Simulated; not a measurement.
# TmSi2Ru2, r2SCAN +U: a self-consistent calculation at fixed positions

Program: an electronic-structure code (development build), plane waves with its own PAW datasets. The cell is a slab in vacuum. It was generated, and needn't be a real material.

## Input

Lengths are in Å, energies in eV and positions fractional. Keys for the starting density, mixing and convergence are left out.

```yaml
crystal:
  lattice:
    - [5.815775, 0.0, 0.0]
    - [2.832055, 7.624472, 0.0]
    - [0.0, 0.0, 13.900444]
  atoms:
    - { symbol: Tm, position: [0.071046, 0.084233, 0.034383], spin: 2.0 }
    - { symbol: Si, position: [0.886604, 0.486669, 0.113718] }
    - { symbol: Si, position: [0.604765, 0.020358, 0.104215] }
    - { symbol: Ru, position: [0.520994, 0.744743, 0.086043], spin: -2.0 }
    - { symbol: Ru, position: [0.001772, 0.73644, 0.113879], spin: 2.0 }
kpoints:
  mp_grid: { grid: [4, 3, 1], shift: [0.0, 0.5, 0.0] }
magnetization:
  spin_polarized: true
scf:
  occupations: { method: fermi_dirac, width: 0.0264 }
hamiltonian:
  pseudopotentials: { kind: paw }
  xc: r2scan
  hubbard:
    projectors: all-electron-ortho-atomic
    sites: [{ species: Tm, l: f, u: 5.8, j: 0.78 }]
basis:
  ecutwfc: 500
```

## Result

- Free energy: -25974.0367 eV per cell, -5194.8073 eV per atom (its zero depends on the PAW datasets)
- Energy extrapolated to zero smearing: -25974.0317 eV per cell
- Valence electrons: 63
- k-points at the start of the run: 7
- Spin: collinear
- Total spin moment of the cell: about 1.0 μB

Electrons near each atom are the smooth valence density's integral over a sphere (radii in Å: Tm 1.40, Si 1.40, Ru 1.40). The spheres may overlap, only waves up to 11 Å⁻¹ are summed, and the values aren't ionic charges. The spin moments are the program's own, from other spheres that don't overlap.

| Atom | Electrons | Spin moment, μB |
|---|---|---|
| Tm 1 | 20.77 | 1.15 |
| Si 2 | 3.18 | -0.03 |
| Si 3 | 3.08 | 0.01 |
| Ru 4 | 14.85 | -1.37 |
| Ru 5 | 14.84 | 1.34 |

Eigenvalues of the Hubbard occupation matrices (spin up; spin down):

- Tm 1 4f: 1.00 1.00 1.00 1.00 1.00 1.00 1.00; 0.00 0.84 1.00 1.00 1.00 1.00 1.00

Long-wave Fourier components of the smooth valence density, as the integral over the cell of the density times exp(-iG·r), in electrons:

| h k l | d, Å | Re | Im |
|---|---|---|---|
| 0 0 1 | 13.900 | 52.8 | -28.0 |
| 0 1 0 | 7.625 | 16.5 | 18.1 |
| 0 0 2 | 6.950 | 29.1 | -42.2 |
| 0 1 1 | 6.685 | 30.2 | 9.67 |
| 0 1 -1 | 6.685 | 2.28 | 15.2 |
| 1 0 0 | 5.452 | 17.7 | -3.41 |
| 1 1 0 | 5.416 | 4.79 | -16.2 |
| 0 1 2 | 5.136 | 35.3 | -6.57 |
| 0 1 -2 | 5.136 | -4.69 | 4.75 |
| 1 0 1 | 5.075 | 16.7 | -10.0 |
| 1 0 -1 | 5.075 | 14.6 | 1.47 |
| 1 1 1 | 5.046 | 4.18 | -15.6 |
| 1 1 -1 | 5.046 | 7.63 | -18.1 |
| 0 0 3 | 4.633 | 5.58 | -39.4 |

A later search on this cell and these settings reached a lower state, so the state above isn't the ground state. An open f shell has many self-consistent states, and a run often ends in a higher one.
